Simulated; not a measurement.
# Si2Cu2Ce2, PBE +U: a self-consistent calculation at fixed positions

Program: an electronic-structure code (development build), plane waves with its own PAW datasets. The cell is a known structure type with other elements put in, at an estimated volume. It was generated, and needn't be a real material.

## Input

Lengths are in Å, energies in eV and positions fractional. Keys for the starting density, mixing and convergence are left out.

```yaml
crystal:
  lattice:
    - [4.29055497, 0.0, 0.0]
    - [-2.14527748, 3.71573029, 0.0]
    - [0.0, 0.0, 8.03640734]
  atoms:
    - { symbol: Si, position: [0.3333, 0.6667, 0.75] }
    - { symbol: Si, position: [0.6666, 0.3333, 0.25] }
    - { symbol: Cu, position: [0.3333, 0.6667, 0.25] }
    - { symbol: Cu, position: [0.6666, 0.3333, 0.75] }
    - { symbol: Ce, position: [0.0, 0.0, 0.0] }
    - { symbol: Ce, position: [0.0, 0.0, 0.5] }
kpoints:
  mp_grid: { grid: [5, 5, 3], shift: [0.0, 0.0, 0.5] }
magnetization:
  spin_polarized: true
scf:
  occupations: { method: fermi_dirac, width: 0.1047 }
hamiltonian:
  pseudopotentials: { kind: paw }
  xc: pbe
  hubbard:
    projectors: all-electron-ortho-atomic
    sites:
      - { species: Ce, l: f, u_eff: 4.46 }
      - { species: Cu, l: d, u_eff: 6.12 }
basis:
  ecutwfc: 420
```

## Result

- Free energy: -27673.8581 eV per cell, -4612.3097 eV per atom (its zero depends on the PAW datasets)
- Energy extrapolated to zero smearing: -27673.8209 eV per cell
- Valence electrons: 70
- k-points at the start of the run: 18
- Spin: collinear
- Total spin moment of the cell: about 2.1 μB

Electrons near each atom are the smooth valence density's integral over a sphere (radii in Å: Si 1.40, Cu 1.40, Ce 1.40). The spheres may overlap, only waves up to 11 Å⁻¹ are summed, and the values aren't ionic charges. The spin moments are the program's own, from other spheres that don't overlap.

| Atom | Electrons | Spin moment, μB |
|---|---|---|
| Si 1 | 3.34 | -0.01 |
| Si 2 | 3.34 | -0.01 |
| Cu 3 | 18.63 | 0.00 |
| Cu 4 | 18.63 | 0.00 |
| Ce 5 | 9.28 | 1.00 |
| Ce 6 | 9.28 | 1.00 |

Long-wave Fourier components of the smooth valence density, as its integral over the cell times exp(-iG·r), in electrons:

| h k l | d, Å | Re | Im |
|---|---|---|---|
| 0 0 2 | 4.018 | -23.1 | 0.00 |
| 0 1 0 | 3.716 | -5.34 | 0.00 |
| 1 -1 0 | 3.716 | -5.35 | -0.01 |
| 1 0 0 | 3.716 | -5.35 | -0.01 |
| 0 1 1 | 3.373 | 24.0 | 0.00 |
| 0 1 -1 | 3.373 | -24.0 | 0.00 |
| 1 0 1 | 3.373 | -24.0 | -0.01 |
| 1 0 -1 | 3.373 | 24.0 | 0.01 |
| 1 -1 1 | 3.373 | 24.0 | 0.01 |
| 1 -1 -1 | 3.373 | -24.0 | -0.01 |
| 0 1 2 | 2.728 | 22.4 | 0.00 |
| 0 1 -2 | 2.728 | 22.4 | 0.00 |
| 1 0 2 | 2.728 | 22.4 | 0.00 |
| 1 0 -2 | 2.728 | 22.4 | 0.00 |

This state isn't known to be the ground state. An open f shell has many self-consistent states, and a run often ends in a higher one.
